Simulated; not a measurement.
# Al2N6Ti8, PBE: a self-consistent calculation at fixed positions

Program: an electronic-structure code (development build), plane waves with its own PAW datasets. The cell is strained, with displaced atoms. It was generated, and needn't be a real material.

## Input

Lengths are in Å, energies in eV and positions fractional. Keys for the starting density, mixing and convergence are left out.

```yaml
crystal:
  lattice:
    - [1.477064, 2.559308, 0.001063]
    - [-1.481461, 2.561846, -0.002553]
    - [0.028286, -0.006731, 23.181687]
  atoms:
    - { symbol: Al, position: [0.337732, 0.334923, 0.249296] }
    - { symbol: Al, position: [0.647619, 0.697255, 0.749516] }
    - { symbol: "N", position: [0.99777, 0.983932, 0.00135] }
    - { symbol: "N", position: [0.002841, 0.00956, 0.499765] }
    - { symbol: Ti, position: [0.994174, 0.994421, 0.154141] }
    - { symbol: Ti, position: [0.975873, 0.022148, 0.653912] }
    - { symbol: Ti, position: [0.011871, 0.990878, 0.347624] }
    - { symbol: Ti, position: [0.97465, 0.011653, 0.843009] }
    - { symbol: Ti, position: [0.325867, 0.359118, 0.0561] }
    - { symbol: Ti, position: [0.686231, 0.652977, 0.554142] }
    - { symbol: Ti, position: [0.322463, 0.328966, 0.444395] }
    - { symbol: Ti, position: [0.663756, 0.683274, 0.946664] }
    - { symbol: "N", position: [0.677224, 0.668824, 0.107899] }
    - { symbol: "N", position: [0.351262, 0.324656, 0.607694] }
    - { symbol: "N", position: [0.659249, 0.670855, 0.393041] }
    - { symbol: "N", position: [0.343709, 0.339485, 0.896518] }
kpoints:
  mp_grid: { grid: [7, 7, 1], shift: [0.0, 0.0, 0.5] }
magnetization:
  spin_polarized: false
scf:
  occupations: { method: fermi_dirac }
  lower_state_search: "off"
hamiltonian:
  pseudopotentials: { kind: paw }
  xc: pbe
basis:
  ecutwfc: 420
```

## Result

- Free energy: -23399.3417 eV per cell, -1462.4589 eV per atom (its zero depends on the PAW datasets)
- Energy extrapolated to zero smearing: -23399.2693 eV per cell
- Valence electrons: 132
- k-points at the start of the run: 25
- Spin: not polarised

Electrons near each atom are the smooth valence density's integral over a sphere (radii in Å: Al 1.40, N 1.02, Ti 1.40). The spheres may overlap, only waves up to 11 Å⁻¹ are summed, and the values aren't ionic charges.

| Atom | Electrons |
|---|---|
| Al 1 | 2.21 |
| Al 2 | 2.26 |
| N 3 | 5.04 |
| N 4 | 5.03 |
| Ti 5 | 11.65 |
| Ti 6 | 11.65 |
| Ti 7 | 11.66 |
| Ti 8 | 11.38 |
| Ti 9 | 11.78 |
| Ti 10 | 11.70 |
| Ti 11 | 11.77 |
| Ti 12 | 11.77 |
| N 13 | 5.15 |
| N 14 | 5.13 |
| N 15 | 5.17 |
| N 16 | 5.08 |

Long-wave Fourier components of the smooth valence density, as its integral over the cell times exp(-iG·r), in electrons:

| h k l | d, Å | Re | Im |
|---|---|---|---|
| 0 0 1 | 23.182 | -0.23 | -0.25 |
| 0 0 2 | 11.591 | 27.7 | -0.41 |
| 0 0 3 | 7.727 | 0.07 | -1.36 |
| 0 0 4 | 5.795 | -25.6 | 0.15 |
| 0 0 5 | 4.636 | 1.47 | 0.65 |
| 0 0 6 | 3.864 | 10.2 | 0.90 |
| 0 0 7 | 3.312 | -1.31 | 2.19 |
| 0 0 8 | 2.898 | -8.27 | -0.29 |
| 0 0 9 | 2.576 | -1.25 | -0.58 |
| 0 1 0 | 2.564 | 12.0 | -0.07 |
| 1 1 0 | 2.561 | 12.2 | 1.85 |
| 1 0 0 | 2.560 | 13.1 | 1.96 |
| 0 1 -1 | 2.549 | -0.65 | 1.51 |
| 0 1 1 | 2.547 | 0.00 | 2.30 |

This state isn't known to be the ground state.
